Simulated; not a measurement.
# Si2HoCr2, a composed functional: a self-consistent calculation at fixed positions

Program: an electronic-structure code (development build), plane waves with its own PAW datasets. The cell is a slab in vacuum. It was generated, and needn't be a real material.

## Input

Lengths are in Å, energies in eV and positions fractional. Keys for the starting density, mixing and convergence are left out.

```yaml
crystal:
  lattice:
    - [6.132099, 0.0, 0.0]
    - [0.108109, -5.589019, 0.0]
    - [0.0, 0.0, 9.971345]
  atoms:
    - { symbol: Si, position: [0.26718, 0.303715, 0.047509] }
    - { symbol: Si, position: [0.946774, 0.200589, 0.155078] }
    - { symbol: Ho, position: [0.115437, 0.732562, 0.116799] }
    - { symbol: Cr, position: [0.585845, 0.944909, 0.120834] }
    - { symbol: Cr, position: [0.650928, 0.460088, 0.117575] }
kpoints:
  mp_grid: { grid: [3, 3, 1], shift: [0.0, 0.5, 0.0] }
magnetization:
  spin_polarized: false
scf:
  occupations: { method: fermi_dirac }
  lower_state_search: standard
hamiltonian:
  pseudopotentials: { kind: paw }
  xc: { exchange: r2scan, correlation: pbe }
basis:
  ecutwfc: 500
```

## Result

- Free energy: -19358.8202 eV per cell, -3871.7640 eV per atom (its zero depends on the PAW datasets)
- Energy extrapolated to zero smearing: -19358.5458 eV per cell
- Valence electrons: 57
- k-points at the start of the run: 5
- Spin: not polarised

Electrons near each atom are the smooth valence density's integral over a sphere (radii in Å: Si 1.40, Ho 1.40, Cr 1.40). The spheres may overlap, only waves up to 11 Å⁻¹ are summed, and the values aren't ionic charges.

| Atom | Electrons |
|---|---|
| Si 1 | 3.26 |
| Si 2 | 3.41 |
| Ho 3 | 18.86 |
| Cr 4 | 12.82 |
| Cr 5 | 13.01 |

Long-wave Fourier components of the smooth valence density, as its integral over the cell times exp(-iG·r), in electrons:

| h k l | d, Å | Re | Im |
|---|---|---|---|
| 0 0 1 | 9.971 | 39.9 | -35.6 |
| 1 0 0 | 6.131 | -1.81 | 2.48 |
| 0 1 0 | 5.589 | -2.45 | 13.4 |
| 1 0 1 | 5.223 | 1.25 | 1.91 |
| 1 0 -1 | 5.223 | -4.80 | 0.02 |
| 0 0 2 | 4.986 | 4.70 | -45.0 |
| 0 1 1 | 4.875 | 7.34 | 10.8 |
| 0 1 -1 | 4.875 | -11.7 | 8.82 |
| 1 1 0 | 4.171 | 6.23 | 7.27 |
| 1 -1 0 | 4.091 | -12.7 | -9.79 |
| 1 0 2 | 3.868 | 2.67 | 0.41 |
| 1 0 -2 | 3.868 | -4.13 | -4.00 |
| 1 1 1 | 3.848 | 8.41 | 1.09 |
| 1 1 -1 | 3.848 | -0.08 | 10.5 |

This state isn't known to be the ground state.
